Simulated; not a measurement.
# Br8PdGa2, RPBE: a self-consistent calculation at fixed positions

Program: an electronic-structure code (development build), plane waves with its own PAW datasets. The cell is strained, with displaced atoms. It was generated, and needn't be a real material.

## Input

Lengths are in Å, energies in eV and positions fractional. Keys for the starting density, mixing and convergence are left out.

```yaml
crystal:
  lattice:
    - [6.18669, 4.010552, -0.042096]
    - [6.289156, -4.171306, -0.092685]
    - [0.630221, -0.052192, -7.088616]
  atoms:
    - { symbol: Br, position: [0.319419, 0.912709, 0.863175] }
    - { symbol: Br, position: [0.124838, 0.659145, 0.181837] }
    - { symbol: Br, position: [0.690343, 0.100251, 0.139864] }
    - { symbol: Br, position: [0.898328, 0.342911, 0.855649] }
    - { symbol: Br, position: [0.392162, 0.395458, 0.704537] }
    - { symbol: Br, position: [0.607056, 0.635599, 0.280865] }
    - { symbol: Pd, position: [0.007041, 0.020531, 0.009198] }
    - { symbol: Br, position: [0.149073, 0.176495, 0.345421] }
    - { symbol: Br, position: [0.839028, 0.83814, 0.643604] }
    - { symbol: Ga, position: [0.23459, 0.189703, 0.692843] }
    - { symbol: Ga, position: [0.774999, 0.807789, 0.35363] }
kpoints:
  mp_grid: { grid: [3, 3, 3], shift: [0.0, 0.0, 0.5] }
magnetization:
  spin_polarized: false
scf:
  occupations: { method: fermi_dirac }
  lower_state_search: "off"
hamiltonian:
  pseudopotentials: { kind: paw }
  xc: rpbe
basis:
  ecutwfc: 420
```

## Result

- Free energy: -36880.1232 eV per cell, -3352.7385 eV per atom (its zero depends on the PAW datasets)
- Energy extrapolated to zero smearing: -36880.1221 eV per cell
- Valence electrons: 100
- k-points at the start of the run: 14
- Spin: not polarised

Electrons near each atom are the smooth valence density's integral over a sphere (radii in Å: Br 1.40, Pd 1.40, Ga 1.40). The spheres may overlap, only waves up to 11 Å⁻¹ are summed, and the values aren't ionic charges.

| Atom | Electrons |
|---|---|
| Br 1 | 6.31 |
| Br 2 | 6.01 |
| Br 3 | 6.20 |
| Br 4 | 6.12 |
| Br 5 | 6.10 |
| Br 6 | 6.13 |
| Pd 7 | 17.45 |
| Br 8 | 6.02 |
| Br 9 | 6.16 |
| Ga 10 | 12.17 |
| Ga 11 | 12.26 |

Long-wave Fourier components of the smooth valence density, as its integral over the cell times exp(-iG·r), in electrons:

| h k l | d, Å | Re | Im |
|---|---|---|---|
| 0 0 1 | 7.081 | 8.82 | -0.59 |
| 0 1 0 | 6.907 | 25.2 | -1.88 |
| 1 0 0 | 6.755 | 21.0 | -1.14 |
| 1 1 0 | 6.206 | -4.46 | -2.65 |
| 0 1 1 | 5.114 | 32.9 | -5.70 |
| 1 0 1 | 4.999 | 33.2 | -4.85 |
| 1 1 1 | 4.915 | 35.4 | -8.50 |
| 0 1 -1 | 4.790 | -7.49 | -5.32 |
| 1 0 -1 | 4.784 | -5.96 | -1.25 |
| 1 1 -1 | 4.454 | 19.3 | -3.15 |
| 1 -1 0 | 4.090 | 35.7 | 2.49 |
| 1 2 0 | 3.728 | -7.26 | -4.33 |
| 2 1 0 | 3.657 | -3.91 | -2.97 |
| 1 -1 -1 | 3.560 | -16.5 | -0.18 |

This state isn't known to be the ground state.
